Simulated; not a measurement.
# YPd2Sn, LDA: a self-consistent calculation at fixed positions

Program: an electronic-structure code (development build), plane waves with its own PAW datasets. The cell is strained, with displaced atoms. It was generated, and needn't be a real material.

## Input

Lengths are in Å, energies in eV and positions fractional. Keys for the starting density, mixing and convergence are left out.

```yaml
crystal:
  lattice:
    - [0.049229, 3.378391, 3.375653]
    - [3.476808, 0.029231, 3.395651]
    - [3.410901, 3.332481, 0.095139]
  atoms:
    - { symbol: "Y", position: [0.502175, 0.523714, 0.495293] }
    - { symbol: Pd, position: [0.241573, 0.302356, 0.198945] }
    - { symbol: Pd, position: [0.729142, 0.743793, 0.775143] }
    - { symbol: Sn, position: [0.082905, 0.93341, 0.970373] }
kpoints:
  mp_grid: { grid: [5, 5, 5], shift: [0.5, 0.0, 0.0] }
magnetization:
  spin_polarized: false
scf:
  occupations: { method: cold, width: 0.0345 }
  lower_state_search: "off"
hamiltonian:
  pseudopotentials: { kind: paw }
  xc: lda
basis:
  ecutwfc: 420
```

## Result

- Free energy: -23317.0069 eV per cell, -5829.2517 eV per atom (its zero depends on the PAW datasets)
- Energy extrapolated to zero smearing: -23317.0069 eV per cell
- Valence electrons: 61
- k-points at the start of the run: 63
- Spin: not polarised

Electrons near each atom are the smooth valence density's integral over a sphere (radii in Å: Y 1.40, Pd 1.40, Sn 1.40). The spheres may overlap, only waves up to 11 Å⁻¹ are summed, and the values aren't ionic charges.

| Atom | Electrons |
|---|---|
| Y 1 | 9.04 |
| Pd 2 | 17.44 |
| Pd 3 | 17.42 |
| Sn 4 | 12.49 |

Long-wave Fourier components of the smooth valence density, as the integral over the cell of the density times exp(-iG·r), in electrons:

| h k l | d, Å | Re | Im |
|---|---|---|---|
| 1 1 1 | 3.953 | 2.67 | 1.73 |
| 0 1 0 | 3.906 | -2.72 | 5.76 |
| 1 0 0 | 3.877 | 0.69 | -4.90 |
| 0 0 1 | 3.806 | 9.40 | 2.14 |
| 0 1 1 | 3.418 | -12.1 | 6.09 |
| 1 0 1 | 3.340 | -10.1 | -7.15 |
| 1 1 0 | 3.336 | -9.90 | -0.57 |
| 1 2 1 | 2.429 | 28.3 | -0.16 |
| 1 -1 0 | 2.395 | 25.7 | -0.29 |
| 2 1 1 | 2.388 | 28.2 | -1.03 |
| 1 1 2 | 2.382 | 27.9 | 3.30 |
| 1 0 -1 | 2.348 | 26.1 | -4.07 |
| 0 1 -1 | 2.334 | 25.9 | -2.96 |
| 1 2 2 | 2.073 | 2.37 | 4.17 |

This state isn't known to be the ground state.
